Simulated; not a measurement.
# Ru4Tb2, PBEsol: a self-consistent calculation at fixed positions

Program: an electronic-structure code (development build), plane waves with its own PAW datasets. The cell is a known structure type with other elements put in, at an estimated volume. It was generated, and needn't be a real material.

## Input

Lengths are in Å, energies in eV and positions fractional. Keys for the starting density, mixing and convergence are left out.

```yaml
crystal:
  lattice:
    - [0.0, 3.75486, 3.75486]
    - [3.75486, 0.0, 3.75486]
    - [3.75486, 3.75486, 0.0]
  atoms:
    - { symbol: Ru, position: [0.625, 0.625, 0.625] }
    - { symbol: Ru, position: [0.125, 0.625, 0.625] }
    - { symbol: Ru, position: [0.625, 0.625, 0.125] }
    - { symbol: Ru, position: [0.625, 0.125, 0.625] }
    - { symbol: Tb, position: [0.0, 0.0, 0.0] }
    - { symbol: Tb, position: [0.25, 0.25, 0.25] }
kpoints:
  mp_grid: { grid: [4, 4, 4], shift: [0.0, 0.0, 0.0] }
magnetization:
  spin_polarized: false
scf:
  occupations: { method: fermi_dirac, width: 0.1195 }
  lower_state_search: "off"
hamiltonian:
  pseudopotentials: { kind: paw }
  xc: pbesol
basis:
  ecutwfc: 420
```

## Result

- Free energy: -42931.9709 eV per cell, -7155.3285 eV per atom (its zero depends on the PAW datasets)
- Energy extrapolated to zero smearing: -42930.9638 eV per cell
- Valence electrons: 102
- k-points at the start of the run: 8
- Spin: not polarised

Electrons near each atom are the smooth valence density's integral over a sphere (radii in Å: Ru 1.40, Tb 1.40). The spheres may overlap, only waves up to 11 Å⁻¹ are summed, and the values aren't ionic charges.

| Atom | Electrons |
|---|---|
| Ru 1 | 15.26 |
| Ru 2 | 15.26 |
| Ru 3 | 15.26 |
| Ru 4 | 15.26 |
| Tb 5 | 16.99 |
| Tb 6 | 16.99 |

Long-wave Fourier components of the smooth valence density, as the integral over the cell of the density times exp(-iG·r), in electrons:

| h k l | d, Å | Re | Im |
|---|---|---|---|
| 0 1 0 | 4.336 | -2.94 | 2.94 |
| 1 0 0 | 4.336 | -2.94 | 2.94 |
| 1 1 1 | 4.336 | -2.94 | -2.94 |
| 0 0 1 | 4.336 | -2.94 | 2.94 |
| 1 1 2 | 2.655 | 20.8 | 0.00 |
| 1 -1 0 | 2.655 | 20.8 | 0.00 |
| 0 1 -1 | 2.655 | 20.8 | 0.00 |
| 1 0 -1 | 2.655 | 20.8 | 0.00 |
| 1 2 1 | 2.655 | 20.8 | 0.00 |
| 2 1 1 | 2.655 | 20.8 | 0.00 |
| 0 1 2 | 2.264 | 18.8 | 18.8 |
| 0 2 1 | 2.264 | 18.8 | 18.8 |
| 1 0 2 | 2.264 | 18.8 | 18.8 |
| 1 2 2 | 2.264 | 18.8 | -18.8 |

This state isn't known to be the ground state. Spin polarisation was switched off, and a magnetic state may lie much lower.
